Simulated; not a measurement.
# O6Na4K2B2, PBE: a self-consistent calculation at fixed positions

Program: an electronic-structure code (development build), plane waves with its own PAW datasets. The cell is strained, with displaced atoms. It was generated, and needn't be a real material.

## Input

Lengths are in Å, energies in eV and positions fractional. Keys for the starting density, mixing and convergence are left out.

```yaml
crystal:
  lattice:
    - [6.050981, -0.02628, -0.066146]
    - [-0.024378, 5.600849, 0.034669]
    - [-0.060987, 0.034459, 5.494431]
  atoms:
    - { symbol: O, position: [0.25184, 0.744956, 0.049144] }
    - { symbol: O, position: [0.746678, 0.249402, 0.970048] }
    - { symbol: Na, position: [0.482105, 0.742648, 0.360259] }
    - { symbol: Na, position: [0.017732, 0.752277, 0.386317] }
    - { symbol: Na, position: [0.974102, 0.242852, 0.621094] }
    - { symbol: Na, position: [0.517822, 0.244461, 0.617809] }
    - { symbol: O, position: [0.247653, 0.961026, 0.666223] }
    - { symbol: O, position: [0.239705, 0.544779, 0.646187] }
    - { symbol: O, position: [0.750395, 0.02312, 0.345279] }
    - { symbol: O, position: [0.75709, 0.46075, 0.351956] }
    - { symbol: K, position: [0.75191, 0.758217, 0.911372] }
    - { symbol: K, position: [0.253894, 0.245281, 0.084333] }
    - { symbol: B, position: [0.253822, 0.749222, 0.779019] }
    - { symbol: B, position: [0.755224, 0.256571, 0.203026] }
kpoints:
  mp_grid: { grid: [3, 3, 4], shift: [0.5, 0.0, 0.0] }
magnetization:
  spin_polarized: false
scf:
  occupations: { method: fermi_dirac }
  lower_state_search: "off"
hamiltonian:
  pseudopotentials: { kind: paw }
  xc: pbe
basis:
  ecutwfc: 420
```

## Result

- Free energy: -12749.6031 eV per cell, -910.6859 eV per atom (its zero depends on the PAW datasets)
- Energy extrapolated to zero smearing: -12749.6031 eV per cell
- Valence electrons: 96
- k-points at the start of the run: 19
- Spin: not polarised

Electrons near each atom are the smooth valence density's integral over a sphere (radii in Å: O 0.95, Na 1.40, K 1.40, B 1.15). The spheres may overlap, only waves up to 11 Å⁻¹ are summed, and the values aren't ionic charges.

| Atom | Electrons |
|---|---|
| O 1 | 5.75 |
| O 2 | 5.93 |
| Na 3 | 8.56 |
| Na 4 | 8.60 |
| Na 5 | 8.52 |
| Na 6 | 8.46 |
| O 7 | 5.90 |
| O 8 | 5.87 |
| O 9 | 5.76 |
| O 10 | 5.83 |
| K 11 | 7.86 |
| K 12 | 7.86 |
| B 13 | 5.27 |
| B 14 | 5.24 |

Long-wave Fourier components of the smooth valence density, as its integral over the cell times exp(-iG·r), in electrons:

| h k l | d, Å | Re | Im |
|---|---|---|---|
| 1 0 0 | 6.050 | 0.43 | 0.40 |
| 0 1 0 | 5.600 | 0.89 | 0.82 |
| 0 0 1 | 5.493 | -11.2 | -0.83 |
| 1 -1 0 | 4.127 | -10.1 | 0.14 |
| 1 0 -1 | 4.112 | -10.6 | -1.50 |
| 1 1 0 | 4.093 | 10.1 | 0.76 |
| 1 0 1 | 4.023 | 7.78 | 0.68 |
| 0 1 1 | 3.946 | 10.3 | 0.71 |
| 0 1 -1 | 3.898 | -9.20 | -1.19 |
| 1 -1 -1 | 3.338 | 3.16 | 0.95 |
| 1 1 -1 | 3.291 | -3.84 | -0.77 |
| 1 1 1 | 3.273 | -4.92 | -1.15 |
| 1 -1 1 | 3.262 | 5.40 | 0.23 |
| 2 0 0 | 3.025 | -14.4 | 0.79 |

This state isn't known to be the ground state.
